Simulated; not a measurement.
# Ag2Co2S4, r2SCAN +U: a self-consistent calculation at fixed positions

Program: an electronic-structure code (development build), plane waves with its own PAW datasets. The cell is a known structure type with other elements put in, at an estimated volume. It was generated, and needn't be a real material.

## Input

Lengths are in Å, energies in eV and positions fractional. Keys for the starting density, mixing and convergence are left out.

```yaml
crystal:
  lattice:
    - [0.0, 5.66137703, 0.0]
    - [5.66137703, 0.0, 0.0]
    - [2.83068852, 2.83068852, -5.05708903]
  atoms:
    - { symbol: Ag, position: [0.0, 0.0, 0.0] }
    - { symbol: Ag, position: [0.75, 0.25, 0.5] }
    - { symbol: Co, position: [0.5, 0.5, 0.0] }
    - { symbol: Co, position: [0.25, 0.75, 0.5] }
    - { symbol: S, position: [0.375, 0.405, 0.75] }
    - { symbol: S, position: [0.595, 0.125, 0.25] }
    - { symbol: S, position: [0.875, 0.845, 0.75] }
    - { symbol: S, position: [0.155, 0.625, 0.25] }
kpoints:
  mp_grid: { grid: [4, 4, 4], shift: [0.0, 0.0, 0.0] }
magnetization:
  spin_polarized: true
scf:
  occupations: { method: fermi_dirac }
hamiltonian:
  pseudopotentials: { kind: paw }
  xc: r2scan
  hubbard: { projectors: atomic, sites: [{ species: Co, l: d, u_eff: 2.22 }] }
basis:
  ecutwfc: 500
```

## Result

- Free energy: -29094.3492 eV per cell, -3636.7937 eV per atom (its zero depends on the PAW datasets)
- Energy extrapolated to zero smearing: -29094.2851 eV per cell
- Valence electrons: 96
- k-points at the start of the run: 13
- Spin: collinear
- Total spin moment of the cell: about 4.2 μB

Electrons near each atom are the smooth valence density's integral over a sphere (radii in Å: Ag 1.40, Co 1.39, S 1.32). The spheres may overlap, only waves up to 11 Å⁻¹ are summed, and the values aren't ionic charges. The spin moments are the program's own, from other spheres that don't overlap.

| Atom | Electrons | Spin moment, μB |
|---|---|---|
| Ag 1 | 18.11 | -0.11 |
| Ag 2 | 18.11 | -0.11 |
| Co 3 | 16.55 | 2.29 |
| Co 4 | 16.55 | 2.29 |
| S 5 | 5.45 | -0.08 |
| S 6 | 5.45 | -0.08 |
| S 7 | 5.45 | -0.08 |
| S 8 | 5.45 | -0.08 |

Long-wave Fourier components of the smooth valence density, as its integral over the cell times exp(-iG·r), in electrons:

| h k l | d, Å | Re | Im |
|---|---|---|---|
| 0 1 0 | 4.940 | 0.03 | -0.03 |
| 0 1 1 | 4.940 | 0.03 | 0.03 |
| 1 0 0 | 4.940 | 0.03 | 0.03 |
| 1 0 1 | 4.940 | 0.03 | -0.03 |
| 1 1 0 | 3.139 | 51.5 | 11.1 |
| 1 1 2 | 3.139 | 51.5 | -11.1 |
| 1 -1 1 | 3.139 | 51.5 | 11.1 |
| 1 -1 -1 | 3.139 | 51.5 | -11.1 |
| 0 1 2 | 2.897 | 0.72 | -0.72 |
| 0 1 -1 | 2.897 | 0.72 | 0.72 |
| 1 0 2 | 2.897 | 0.72 | 0.72 |
| 1 0 -1 | 2.897 | 0.72 | -0.72 |
| 0 2 1 | 2.831 | 39.4 | 0.00 |
| 2 0 1 | 2.831 | 39.4 | 0.00 |

This state isn't known to be the ground state.
